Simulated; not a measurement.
# Cr8Ti4, PBE: a self-consistent calculation at fixed positions

Program: an electronic-structure code (development build), plane waves with its own PAW datasets. The cell is strained, with displaced atoms. It was generated, and needn't be a real material.

## Input

Lengths are in Å, energies in eV and positions fractional. Keys for the starting density, mixing and convergence are left out.

```yaml
crystal:
  lattice:
    - [4.897111, 0.035107, 0.030066]
    - [-2.418152, 4.23271, 0.00524]
    - [0.048799, 0.037995, 8.002856]
  atoms:
    - { symbol: Cr, position: [0.792605, 0.650127, 0.263676] }
    - { symbol: Cr, position: [0.18638, 0.844507, 0.755771] }
    - { symbol: Cr, position: [0.314932, 0.136563, 0.247597] }
    - { symbol: Cr, position: [0.136649, 0.307861, 0.772613] }
    - { symbol: Cr, position: [0.836858, 0.132394, 0.255567] }
    - { symbol: Cr, position: [0.684152, 0.806202, 0.752024] }
    - { symbol: Cr, position: [0.968587, 0.948085, 0.995817] }
    - { symbol: Cr, position: [0.997782, 0.981599, 0.475704] }
    - { symbol: Ti, position: [0.358343, 0.687022, 0.074471] }
    - { symbol: Ti, position: [0.661313, 0.328859, 0.548906] }
    - { symbol: Ti, position: [0.3037, 0.675648, 0.448693] }
    - { symbol: Ti, position: [0.640218, 0.332566, 0.943649] }
kpoints:
  mp_grid: { grid: [4, 4, 3], shift: [0.0, 0.5, 0.5] }
magnetization:
  spin_polarized: false
scf:
  occupations: { method: fermi_dirac }
  lower_state_search: "off"
hamiltonian:
  pseudopotentials: { kind: paw }
  xc: pbe
basis:
  ecutwfc: 420
```

## Result

- Free energy: -37019.7313 eV per cell, -3084.9776 eV per atom (its zero depends on the PAW datasets)
- Energy extrapolated to zero smearing: -37019.5539 eV per cell
- Valence electrons: 160
- k-points at the start of the run: 24
- Spin: not polarised

Electrons near each atom are the smooth valence density's integral over a sphere (radii in Å: Cr 1.40, Ti 1.40). The spheres may overlap, only waves up to 11 Å⁻¹ are summed, and the values aren't ionic charges.

| Atom | Electrons |
|---|---|
| Cr 1 | 14.07 |
| Cr 2 | 13.84 |
| Cr 3 | 13.99 |
| Cr 4 | 13.76 |
| Cr 5 | 14.07 |
| Cr 6 | 13.86 |
| Cr 7 | 14.02 |
| Cr 8 | 14.11 |
| Ti 9 | 10.97 |
| Ti 10 | 10.91 |
| Ti 11 | 10.96 |
| Ti 12 | 10.95 |

Long-wave Fourier components of the smooth valence density, as its integral over the cell times exp(-iG·r), in electrons:

| h k l | d, Å | Re | Im |
|---|---|---|---|
| 0 0 1 | 8.002 | 0.48 | -3.06 |
| 1 0 0 | 4.269 | 14.6 | 3.05 |
| 0 1 0 | 4.250 | 20.1 | 7.25 |
| 1 -1 0 | 4.217 | 20.2 | -4.32 |
| 0 0 2 | 4.001 | -17.7 | 9.30 |
| 1 0 1 | 3.791 | 5.21 | 1.60 |
| 0 1 1 | 3.768 | -5.12 | -2.73 |
| 1 0 -1 | 3.743 | -10.1 | -1.18 |
| 1 -1 1 | 3.740 | -1.74 | 0.11 |
| 0 1 -1 | 3.739 | 5.79 | 4.05 |
| 1 -1 -1 | 3.722 | 8.74 | 2.87 |
| 1 0 2 | 2.942 | -3.07 | 8.42 |
| 0 1 2 | 2.927 | -2.26 | 3.62 |
| 1 -1 2 | 2.911 | -4.25 | 0.83 |

This state isn't known to be the ground state.
